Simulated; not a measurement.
# In2O6Ge2, PBE: a self-consistent calculation at fixed positions

Program: an electronic-structure code (development build), plane waves with its own PAW datasets. The cell is a known structure type with other elements put in, at an estimated volume. It was generated, and needn't be a real material.

## Input

Lengths are in Å, energies in eV and positions fractional. Keys for the starting density, mixing and convergence are left out.

```yaml
crystal:
  lattice:
    - [2.541795, 4.402514, 0.0]
    - [-2.541795, 4.402514, 0.0]
    - [-2.541795, 1.467501, 5.425505]
  atoms:
    - { symbol: In, position: [0.0, 0.0, 0.0] }
    - { symbol: In, position: [0.5, 0.0, 0.5] }
    - { symbol: O, position: [0.9638, 0.7862, 0.75] }
    - { symbol: O, position: [0.25, 0.2138, 0.75] }
    - { symbol: O, position: [0.5362, 0.5, 0.75] }
    - { symbol: O, position: [0.0362, 0.2138, 0.25] }
    - { symbol: O, position: [0.75, 0.7862, 0.25] }
    - { symbol: O, position: [0.4638, 0.5, 0.25] }
    - { symbol: Ge, position: [0.25, 0.5, 0.75] }
    - { symbol: Ge, position: [0.75, 0.5, 0.25] }
kpoints:
  mp_grid: { grid: [4, 5, 4], shift: [0.0, 0.0, 0.5] }
magnetization:
  spin_polarized: false
scf:
  occupations: { method: cold, width: 0.0238 }
  lower_state_search: "off"
hamiltonian:
  pseudopotentials: { kind: paw }
  xc: pbe
basis:
  ecutwfc: 420
```

## Result

- Free energy: -23173.6938 eV per cell, -2317.3694 eV per atom (its zero depends on the PAW datasets)
- Energy extrapolated to zero smearing: -23173.6940 eV per cell
- Valence electrons: 90
- k-points at the start of the run: 40
- Spin: not polarised

Electrons near each atom are the smooth valence density's integral over a sphere (radii in Å: In 1.40, O 0.95, Ge 1.40). The spheres may overlap, only waves up to 11 Å⁻¹ are summed, and the values aren't ionic charges.

| Atom | Electrons |
|---|---|
| In 1 | 11.53 |
| In 2 | 11.53 |
| O 3 | 6.10 |
| O 4 | 6.10 |
| O 5 | 6.10 |
| O 6 | 6.10 |
| O 7 | 6.10 |
| O 8 | 6.10 |
| Ge 9 | 18.45 |
| Ge 10 | 18.45 |

Long-wave Fourier components of the smooth valence density, as its integral over the cell times exp(-iG·r), in electrons:

| h k l | d, Å | Re | Im |
|---|---|---|---|
| 0 1 0 | 3.872 | -8.94 | 0.00 |
| 1 0 -1 | 3.872 | -8.94 | 0.00 |
| 1 1 1 | 3.872 | -8.95 | 0.00 |
| 0 1 2 | 2.988 | 39.0 | 0.00 |
| 1 0 1 | 2.988 | 39.0 | 0.00 |
| 1 1 -1 | 2.988 | 39.0 | 0.00 |
| 0 0 2 | 2.713 | -29.9 | 0.00 |
| 1 -1 -1 | 2.542 | 19.3 | 0.00 |
| 1 2 1 | 2.542 | 19.3 | 0.00 |
| 2 1 0 | 2.542 | 19.3 | 0.00 |
| 1 2 0 | 2.302 | -17.5 | 0.00 |
| 1 2 2 | 2.302 | 17.5 | 0.00 |
| 1 -1 0 | 2.302 | 17.5 | 0.00 |
| 1 -1 -2 | 2.302 | -17.5 | 0.00 |

This state isn't known to be the ground state.
